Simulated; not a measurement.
# Cu11Sb4Se16Ni, PBE: a self-consistent calculation at fixed positions

Program: an electronic-structure code (development build), plane waves with its own PAW datasets. The cell is a crystal's, with a point defect. It was generated, and needn't be a real material.

## Input

Lengths are in Å, energies in eV and positions fractional. Keys for the starting density, mixing and convergence are left out.

```yaml
crystal:
  lattice:
    - [2.907191, 2.905602, 5.703777]
    - [8.551609, -2.88175, -5.63045]
    - [2.846061, 8.546496, -5.587627]
  atoms:
    - { symbol: Cu, position: [0.348343, 0.116649, 0.25154] }
    - { symbol: Cu, position: [0.876867, 0.621012, 0.244387] }
    - { symbol: Cu, position: [0.108786, 0.380977, 0.750524] }
    - { symbol: Cu, position: [0.615231, 0.87354, 0.746906] }
    - { symbol: Sb, position: [0.998893, 0.012926, 0.003814] }
    - { symbol: Sb, position: [0.48682, 0.49463, 0.984664] }
    - { symbol: Sb, position: [0.748701, 0.25309, 0.507016] }
    - { symbol: Sb, position: [0.236586, 0.745028, 0.511115] }
    - { symbol: Se, position: [0.40111, 0.213682, 0.435683] }
    - { symbol: Se, position: [0.896297, 0.720805, 0.430319] }
    - { symbol: Se, position: [0.138297, 0.467448, 0.935475] }
    - { symbol: Se, position: [0.653688, 0.973381, 0.942816] }
    - { symbol: Se, position: [0.597485, 0.278904, 0.062686] }
    - { symbol: Se, position: [0.099844, 0.780708, 0.052324] }
    - { symbol: Se, position: [0.842506, 0.019725, 0.54872] }
    - { symbol: Se, position: [0.347453, 0.532308, 0.573933] }
    - { symbol: Se, position: [0.770425, 0.349128, 0.702355] }
    - { symbol: Se, position: [0.286991, 0.847219, 0.688188] }
    - { symbol: Se, position: [0.017838, 0.103638, 0.186979] }
    - { symbol: Se, position: [0.535335, 0.585936, 0.192449] }
    - { symbol: Se, position: [0.228486, 0.166288, 0.793122] }
    - { symbol: Se, position: [0.753512, 0.6645, 0.805672] }
    - { symbol: Se, position: [0.980026, 0.411814, 0.313128] }
    - { symbol: Se, position: [0.459183, 0.903095, 0.31474] }
    - { symbol: Cu, position: [0.207407, 0.065012, 0.626231] }
    - { symbol: Cu, position: [0.68935, 0.56694, 0.627233] }
    - { symbol: Cu, position: [0.932212, 0.301661, 0.137065] }
    - { symbol: Cu, position: [0.432845, 0.81757, 0.118817] }
    - { symbol: Cu, position: [0.555788, 0.189806, 0.873047] }
    - { symbol: Ni, position: [0.06822, 0.686517, 0.883062] }
    - { symbol: Cu, position: [0.313716, 0.442849, 0.373409] }
    - { symbol: Cu, position: [0.794283, 0.931102, 0.380237] }
kpoints:
  mp_grid: { grid: [3, 2, 2], shift: [0.5, 0.5, 0.5] }
magnetization:
  spin_polarized: false
scf:
  occupations: { method: methfessel_paxton, width: 0.0199 }
  lower_state_search: "off"
hamiltonian:
  pseudopotentials: { kind: paw }
  xc: pbe
basis:
  ecutwfc: 420
```

## Result

- Free energy: -192163.3438 eV per cell, -6005.1045 eV per atom (its zero depends on the PAW datasets)
- Energy extrapolated to zero smearing: -192163.3435 eV per cell
- Valence electrons: 543
- k-points at the start of the run: 6
- Spin: not polarised

Electrons near each atom are the smooth valence density's integral over a sphere (radii in Å: Cu 1.40, Sb 1.40, Se 1.40, Ni 1.38). The spheres may overlap, only waves up to 11 Å⁻¹ are summed, and the values aren't ionic charges.

| Atom | Electrons |
|---|---|
| Cu 1 | 18.45 |
| Cu 2 | 18.50 |
| Cu 3 | 18.55 |
| Cu 4 | 18.42 |
| Sb 5 | 13.18 |
| Sb 6 | 13.15 |
| Sb 7 | 13.10 |
| Sb 8 | 13.23 |
| Se 9 | 15.08 |
| Se 10 | 15.09 |
| Se 11 | 15.13 |
| Se 12 | 15.12 |
| Se 13 | 15.09 |
| Se 14 | 15.10 |
| Se 15 | 15.10 |
| Se 16 | 15.13 |
| Se 17 | 15.15 |
| Se 18 | 15.17 |
| Se 19 | 15.29 |
| Se 20 | 15.04 |
| Se 21 | 15.09 |
| Se 22 | 15.08 |
| Se 23 | 15.11 |
| Se 24 | 15.09 |
| Cu 25 | 18.58 |
| Cu 26 | 18.55 |
| Cu 27 | 18.62 |
| Cu 28 | 18.46 |
| Cu 29 | 18.58 |
| Ni 30 | 17.63 |
| Cu 31 | 18.46 |
| Cu 32 | 18.64 |

Long-wave Fourier components of the smooth valence density, as its integral over the cell times exp(-iG·r), in electrons:

| h k l | d, Å | Re | Im |
|---|---|---|---|
| 0 0 1 | 10.155 | -1.43 | 2.46 |
| 0 1 0 | 9.966 | -0.26 | -0.84 |
| 0 1 1 | 8.419 | -2.58 | -7.54 |
| 1 0 0 | 6.854 | 0.24 | -1.80 |
| 1 -1 0 | 6.344 | -5.99 | -1.99 |
| 0 1 -1 | 6.272 | -0.13 | -0.13 |
| 1 0 1 | 5.902 | 5.12 | -5.35 |
| 1 -1 -1 | 5.665 | -33.7 | 4.33 |
| 1 0 -1 | 5.483 | 2.88 | 5.85 |
| 0 1 2 | 5.161 | 8.96 | 3.07 |
| 1 1 0 | 5.139 | -29.2 | -2.87 |
| 1 -1 1 | 5.135 | -20.4 | -4.06 |
| 0 2 1 | 5.086 | -26.6 | -3.52 |
| 0 0 2 | 5.078 | -25.3 | -1.33 |

This state isn't known to be the ground state.
